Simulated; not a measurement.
# TlMn3N, PBE: a self-consistent calculation at fixed positions

Program: an electronic-structure code (development build), plane waves with its own PAW datasets. The cell is a known structure type with other elements put in, then strained and with its atoms displaced. It was generated, and needn't be a real material.

## Input

Lengths are in Å, energies in eV and positions fractional. Keys for the starting density, mixing and convergence are left out.

```yaml
crystal:
  lattice:
    - [4.348294, 0.003075, 0.006691]
    - [0.003075, 4.265657, -0.044719]
    - [0.006691, -0.044719, 4.342755]
  atoms:
    - { symbol: Tl, position: [0.014775, 0.00131, 0.023187] }
    - { symbol: Mn, position: [0.039902, 0.480107, 0.492488] }
    - { symbol: Mn, position: [0.489703, 0.012327, 0.469756] }
    - { symbol: Mn, position: [0.474627, 0.496741, 0.988482] }
    - { symbol: "N", position: [0.491249, 0.454424, 0.521979] }
kpoints:
  mp_grid: { grid: [4, 4, 4], shift: [0.0, 0.0, 0.0] }
magnetization:
  spin_polarized: false
scf:
  occupations: { method: fermi_dirac }
  lower_state_search: "off"
hamiltonian:
  pseudopotentials: { kind: paw }
  xc: pbe
basis:
  ecutwfc: 420
```

## Result

- Free energy: -23520.8616 eV per cell, -4704.1723 eV per atom (its zero depends on the PAW datasets)
- Energy extrapolated to zero smearing: -23520.6705 eV per cell
- Valence electrons: 63
- k-points at the start of the run: 36
- Spin: not polarised

Electrons near each atom are the smooth valence density's integral over a sphere (radii in Å: Tl 1.40, Mn 1.40, N 1.02). The spheres may overlap, only waves up to 11 Å⁻¹ are summed, and the values aren't ionic charges.

| Atom | Electrons |
|---|---|
| Tl 1 | 11.32 |
| Mn 2 | 14.34 |
| Mn 3 | 14.45 |
| Mn 4 | 14.28 |
| N 5 | 4.83 |

Long-wave Fourier components of the smooth valence density, as its integral over the cell times exp(-iG·r), in electrons:

| h k l | d, Å | Re | Im |
|---|---|---|---|
| 1 0 0 | 4.348 | -7.32 | -7.00 |
| 0 0 1 | 4.342 | -6.93 | -2.83 |
| 0 1 0 | 4.265 | -6.85 | -4.00 |
| 1 0 1 | 3.077 | -0.14 | 0.44 |
| 0 1 -1 | 3.075 | -0.10 | 6.60 |
| 1 0 -1 | 3.068 | 0.26 | 1.93 |
| 1 1 0 | 3.047 | -0.44 | 3.83 |
| 1 -1 0 | 3.043 | 0.50 | 2.47 |
| 0 1 1 | 3.011 | -0.34 | -0.90 |
| 1 -1 1 | 2.512 | 29.0 | 1.77 |
| 1 1 -1 | 2.509 | 30.1 | -3.55 |
| 1 1 1 | 2.479 | 29.2 | 1.27 |
| 1 -1 -1 | 2.472 | 28.9 | -2.96 |
| 2 0 0 | 2.174 | 29.5 | -0.95 |

This state isn't known to be the ground state.
